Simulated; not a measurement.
# Pd2I2, r2SCAN: a self-consistent calculation at fixed positions

Program: an electronic-structure code (development build), plane waves with its own PAW datasets. The cell is a known structure type with other elements put in, at an estimated volume. It was generated, and needn't be a real material.

## Input

Lengths are in Å, energies in eV and positions fractional. Keys for the starting density, mixing and convergence are left out.

```yaml
crystal:
  lattice:
    - [4.50364104, 0.0, 0.0]
    - [-2.25182001, 3.90027071, 0.0]
    - [0.0, 0.0, 7.36905776]
  atoms:
    - { symbol: Pd, position: [0.33333, 0.66667, 0.0] }
    - { symbol: Pd, position: [0.66666, 0.33333, 0.5] }
    - { symbol: I, position: [0.33333, 0.66667, 0.385] }
    - { symbol: I, position: [0.66666, 0.33333, 0.885] }
kpoints:
  mp_grid: { grid: [5, 5, 3], shift: [0.0, 0.0, 0.5] }
magnetization:
  spin_polarized: false
scf:
  occupations: { method: gaussian, width: 0.1387 }
  lower_state_search: "off"
hamiltonian:
  pseudopotentials: { kind: paw }
  xc: r2scan
basis:
  ecutwfc: 500
```

## Result

- Free energy: -29027.1885 eV per cell, -7256.7971 eV per atom (its zero depends on the PAW datasets)
- Energy extrapolated to zero smearing: -29027.1578 eV per cell
- Valence electrons: 70
- k-points at the start of the run: 10
- Spin: not polarised

Electrons near each atom are the smooth valence density's integral over a sphere (radii in Å: Pd 1.40, I 1.40). The spheres may overlap, only waves up to 11 Å⁻¹ are summed, and the values aren't ionic charges.

| Atom | Electrons |
|---|---|
| Pd 1 | 17.14 |
| Pd 2 | 17.14 |
| I 3 | 15.08 |
| I 4 | 15.08 |

Long-wave Fourier components of the smooth valence density, as its integral over the cell times exp(-iG·r), in electrons:

| h k l | d, Å | Re | Im |
|---|---|---|---|
| 0 1 0 | 3.900 | -25.9 | 0.00 |
| 1 0 0 | 3.900 | -25.9 | 0.00 |
| 1 -1 0 | 3.900 | -25.9 | 0.00 |
| 0 0 2 | 3.684 | 29.6 | 23.2 |
| 0 1 1 | 3.447 | 12.8 | 7.70 |
| 0 1 -1 | 3.447 | -12.8 | 7.70 |
| 1 0 1 | 3.447 | -12.8 | -7.70 |
| 1 0 -1 | 3.447 | 12.8 | -7.70 |
| 1 -1 1 | 3.447 | 12.8 | 7.70 |
| 1 -1 -1 | 3.447 | -12.8 | 7.70 |
| 0 1 2 | 2.678 | -11.7 | -9.00 |
| 0 1 -2 | 2.678 | -11.7 | 9.00 |
| 1 0 2 | 2.678 | -11.7 | -9.00 |
| 1 0 -2 | 2.678 | -11.7 | 9.00 |

This state isn't known to be the ground state.
